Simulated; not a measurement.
# Sn3Y, r2SCAN with spin-orbit coupling: a self-consistent calculation at fixed positions

Program: an electronic-structure code (development build), plane waves with its own PAW datasets. The cell is strained, with displaced atoms. It was generated, and needn't be a real material.

## Input

Lengths are in Å, energies in eV and positions fractional. Keys for the starting density, mixing and convergence are left out.

```yaml
crystal:
  lattice:
    - [4.785709, -0.001349, -0.00521]
    - [-0.001349, 4.777445, 0.010614]
    - [-0.00521, 0.010614, 4.771802]
  atoms:
    - { symbol: Sn, position: [0.977679, 0.529745, 0.474995] }
    - { symbol: Sn, position: [0.496614, 0.984294, 0.475403] }
    - { symbol: Sn, position: [0.507666, 0.500736, 0.010797] }
    - { symbol: "Y", position: [0.979952, 0.016746, 0.002686] }
kpoints:
  mp_grid: { grid: [4, 4, 4], shift: [0.5, 0.5, 0.5] }
magnetization:
  noncollinear: true
  spin_orbit: true
scf:
  occupations: { method: gaussian, width: 0.0348 }
hamiltonian:
  pseudopotentials: { kind: paw_fr }
  xc: r2scan
basis:
  ecutwfc: 500
```

## Result

- Free energy: -21941.7652 eV per cell, -5485.4413 eV per atom (its zero depends on the PAW datasets)
- Energy extrapolated to zero smearing: -21941.7634 eV per cell
- Valence electrons: 53
- k-points at the start of the run: 32
- Spin: spinor wavefunctions, with every site's spin moment under 0.01 μB

Electrons near each atom are the smooth valence density's integral over a sphere (radii in Å: Sn 1.40, Y 1.40). The spheres may overlap, only waves up to 11 Å⁻¹ are summed, and the values aren't ionic charges.

| Atom | Electrons |
|---|---|
| Sn 1 | 12.22 |
| Sn 2 | 12.21 |
| Sn 3 | 12.21 |
| Y 4 | 8.77 |

Long-wave Fourier components of the smooth valence density, as its integral over the cell times exp(-iG·r), in electrons:

| h k l | d, Å | Re | Im |
|---|---|---|---|
| 1 0 0 | 4.786 | -3.38 | 2.81 |
| 0 1 0 | 4.777 | -3.14 | 2.34 |
| 0 0 1 | 4.772 | -2.99 | -4.29 |
| 0 1 1 | 3.384 | -2.89 | -2.61 |
| 1 0 -1 | 3.383 | -3.32 | -0.33 |
| 1 -1 0 | 3.382 | -2.84 | -1.23 |
| 1 1 0 | 3.380 | -3.12 | -0.98 |
| 1 0 1 | 3.375 | -2.89 | 0.60 |
| 0 1 -1 | 3.369 | -3.70 | -3.55 |
| 1 -1 -1 | 2.765 | 26.9 | 0.90 |
| 1 1 1 | 2.760 | 26.9 | 1.98 |
| 1 1 -1 | 2.756 | 27.1 | -1.47 |
| 1 -1 1 | 2.753 | 26.2 | 4.23 |
| 2 0 0 | 2.393 | 22.9 | 2.42 |

This state isn't known to be the ground state.
